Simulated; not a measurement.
# ClScO4Bi2, r2SCAN: a self-consistent calculation at fixed positions

Program: an electronic-structure code (development build), plane waves with its own PAW datasets. The cell is a known structure type with other elements put in, then strained and with its atoms displaced. It was generated, and needn't be a real material.

## Input

Lengths are in Å, energies in eV and positions fractional. Keys for the starting density, mixing and convergence are left out.

```yaml
crystal:
  lattice:
    - [3.824901, -0.011434, 0.008903]
    - [-0.011434, 3.815984, 0.006775]
    - [0.020624, 0.015694, 8.863349]
  atoms:
    - { symbol: Cl, position: [0.029231, 0.99634, 0.490399] }
    - { symbol: Sc, position: [0.985252, 0.944175, 0.964147] }
    - { symbol: O, position: [0.402876, 0.04642, 0.821384] }
    - { symbol: O, position: [0.037473, 0.486073, 0.841177] }
    - { symbol: O, position: [0.511005, 0.012389, 0.149764] }
    - { symbol: O, position: [0.031711, 0.473832, 0.18094] }
    - { symbol: Bi, position: [0.568036, 0.474309, 0.699365] }
    - { symbol: Bi, position: [0.478797, 0.540852, 0.277597] }
kpoints:
  mp_grid: { grid: [5, 5, 2], shift: [0.5, 0.5, 0.5] }
magnetization:
  spin_polarized: false
scf:
  occupations: { method: cold, width: 0.1126 }
  lower_state_search: "off"
hamiltonian:
  pseudopotentials: { kind: paw }
  xc: r2scan
basis:
  ecutwfc: 500
```

## Result

- Free energy: -30324.2199 eV per cell, -3790.5275 eV per atom (its zero depends on the PAW datasets)
- Energy extrapolated to zero smearing: -30324.2199 eV per cell
- Valence electrons: 72
- k-points at the start of the run: 25
- Spin: not polarised

Electrons near each atom are the smooth valence density's integral over a sphere (radii in Å: Cl 1.28, Sc 1.40, O 0.95, Bi 1.40). The spheres may overlap, only waves up to 11 Å⁻¹ are summed, and the values aren't ionic charges.

| Atom | Electrons |
|---|---|
| Cl 1 | 6.23 |
| Sc 2 | 9.44 |
| O 3 | 5.75 |
| O 4 | 5.73 |
| O 5 | 5.67 |
| O 6 | 5.77 |
| Bi 7 | 12.74 |
| Bi 8 | 13.01 |

Long-wave Fourier components of the smooth valence density, as its integral over the cell times exp(-iG·r), in electrons:

| h k l | d, Å | Re | Im |
|---|---|---|---|
| 0 0 1 | 8.863 | 8.28 | 1.36 |
| 0 0 2 | 4.432 | -16.9 | 1.24 |
| 1 0 0 | 3.825 | -5.73 | -2.22 |
| 0 1 0 | 3.816 | -7.42 | 0.43 |
| 1 0 1 | 3.518 | 4.87 | 0.61 |
| 0 1 1 | 3.509 | 10.4 | 2.82 |
| 1 0 -1 | 3.506 | 8.76 | -3.95 |
| 0 1 -1 | 3.500 | 3.17 | -1.15 |
| 0 0 3 | 2.954 | -5.86 | 4.90 |
| 1 0 2 | 2.902 | 24.8 | 7.22 |
| 0 1 2 | 2.897 | 20.1 | 5.71 |
| 1 0 -2 | 2.889 | 15.6 | -5.62 |
| 0 1 -2 | 2.887 | 23.6 | -0.54 |
| 1 -1 0 | 2.709 | 5.98 | -3.87 |

This state isn't known to be the ground state.
